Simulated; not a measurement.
# F6NbHf, PBE: a self-consistent calculation at fixed positions

Program: an electronic-structure code (development build), plane waves with its own PAW datasets. The cell is a known structure type with other elements put in, then strained and with its atoms displaced. It was generated, and needn't be a real material.

## Input

Lengths are in Å, energies in eV and positions fractional. Keys for the starting density, mixing and convergence are left out.

```yaml
crystal:
  lattice:
    - [0.168339, 4.063443, 4.077368]
    - [4.250043, 0.06782, 4.177887]
    - [4.281565, 4.195485, 0.036297]
  atoms:
    - { symbol: F, position: [0.240365, 0.24654, 0.760601] }
    - { symbol: F, position: [0.752302, 0.749217, 0.254209] }
    - { symbol: F, position: [0.744793, 0.250679, 0.235331] }
    - { symbol: F, position: [0.243903, 0.753263, 0.753101] }
    - { symbol: F, position: [0.249256, 0.763716, 0.2341] }
    - { symbol: F, position: [0.74937, 0.256258, 0.746639] }
    - { symbol: Nb, position: [0.507812, 0.495343, 0.489264] }
    - { symbol: Hf, position: [0.000967, 0.017721, 0.986928] }
kpoints:
  mp_grid: { grid: [4, 4, 4], shift: [0.0, 0.5, 0.5] }
magnetization:
  spin_polarized: false
scf:
  occupations: { method: fermi_dirac, width: 0.04 }
  lower_state_search: "off"
hamiltonian:
  pseudopotentials: { kind: paw }
  xc: pbe
basis:
  ecutwfc: 420
```

## Result

- Free energy: -25130.3170 eV per cell, -3141.2896 eV per atom (its zero depends on the PAW datasets)
- Energy extrapolated to zero smearing: -25130.2808 eV per cell
- Valence electrons: 81
- k-points at the start of the run: 32
- Spin: not polarised

Electrons near each atom are the smooth valence density's integral over a sphere (radii in Å: F 0.96, Nb 1.40, Hf 1.40). The spheres may overlap, only waves up to 11 Å⁻¹ are summed, and the values aren't ionic charges.

| Atom | Electrons |
|---|---|
| F 1 | 6.80 |
| F 2 | 6.75 |
| F 3 | 6.77 |
| F 4 | 6.73 |
| F 5 | 6.76 |
| F 6 | 6.78 |
| Nb 7 | 11.53 |
| Hf 8 | 24.49 |

Long-wave Fourier components of the smooth valence density, as its integral over the cell times exp(-iG·r), in electrons:

| h k l | d, Å | Re | Im |
|---|---|---|---|
| 1 1 1 | 4.869 | 13.1 | -1.13 |
| 0 0 1 | 4.815 | 13.2 | 1.13 |
| 0 1 0 | 4.766 | 12.2 | -2.60 |
| 1 0 0 | 4.613 | 12.3 | 0.34 |
| 0 1 1 | 4.176 | 41.7 | -0.47 |
| 1 1 0 | 4.107 | 41.3 | -3.43 |
| 1 0 1 | 4.092 | 41.3 | 1.49 |
| 1 1 2 | 2.996 | 13.3 | -0.75 |
| 1 2 1 | 2.979 | 12.9 | -3.22 |
| 0 1 -1 | 2.924 | 12.7 | -3.39 |
| 1 0 -1 | 2.880 | 12.6 | -3.61 |
| 2 1 1 | 2.875 | 12.6 | 0.09 |
| 1 -1 0 | 2.854 | 12.5 | 0.13 |
| 1 2 2 | 2.564 | 9.10 | -1.97 |

This state isn't known to be the ground state.
